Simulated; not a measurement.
# Zr2Cd, r2SCAN: a self-consistent calculation at fixed positions

Program: an electronic-structure code (development build), plane waves with its own PAW datasets. The cell is a known structure type with other elements put in, at an estimated volume. It was generated, and needn't be a real material.

## Input

Lengths are in Å, energies in eV and positions fractional. Keys for the starting density, mixing and convergence are left out.

```yaml
crystal:
  lattice:
    - [0.0, 3.326507, 0.0]
    - [3.326507, 0.0, 0.0]
    - [1.663253, 1.663253, -6.149949]
  atoms:
    - { symbol: Zr, position: [0.33, 0.33, 0.34] }
    - { symbol: Zr, position: [0.67, 0.67, 0.66] }
    - { symbol: Cd, position: [0.0, 0.0, 0.0] }
kpoints:
  mp_grid: { grid: [6, 6, 3], shift: [0.5, 0.5, 0.5] }
magnetization:
  spin_polarized: false
scf:
  occupations: { method: fermi_dirac }
  lower_state_search: "off"
hamiltonian:
  pseudopotentials: { kind: paw }
  xc: r2scan
basis:
  ecutwfc: 500
```

## Result

- Free energy: -16658.5714 eV per cell, -5552.8571 eV per atom (its zero depends on the PAW datasets)
- Energy extrapolated to zero smearing: -16658.5244 eV per cell
- Valence electrons: 44
- k-points at the start of the run: 33
- Spin: not polarised

Electrons near each atom are the smooth valence density's integral over a sphere (radii in Å: Zr 1.40, Cd 1.40). The spheres may overlap, only waves up to 11 Å⁻¹ are summed, and the values aren't ionic charges.

| Atom | Electrons |
|---|---|
| Zr 1 | 9.96 |
| Zr 2 | 9.96 |
| Cd 3 | 18.87 |

Long-wave Fourier components of the smooth valence density, as its integral over the cell times exp(-iG·r), in electrons:

| h k l | d, Å | Re | Im |
|---|---|---|---|
| 0 0 1 | 6.150 | 7.33 | 0.00 |
| 0 1 0 | 3.211 | 8.04 | 0.00 |
| 0 1 1 | 3.211 | 8.04 | 0.00 |
| 1 0 0 | 3.211 | 8.04 | 0.00 |
| 1 0 1 | 3.211 | 8.04 | 0.00 |
| 0 0 2 | 3.075 | 8.72 | 0.00 |
| 0 1 2 | 2.583 | 21.6 | 0.00 |
| 0 1 -1 | 2.583 | 21.6 | 0.00 |
| 1 0 2 | 2.583 | 21.6 | 0.00 |
| 1 0 -1 | 2.583 | 21.6 | 0.00 |
| 1 1 1 | 2.352 | 19.3 | 0.00 |
| 1 -1 0 | 2.352 | 19.3 | 0.00 |
| 1 1 0 | 2.197 | 6.30 | 0.00 |
| 1 1 2 | 2.197 | 6.30 | 0.00 |

This state isn't known to be the ground state.
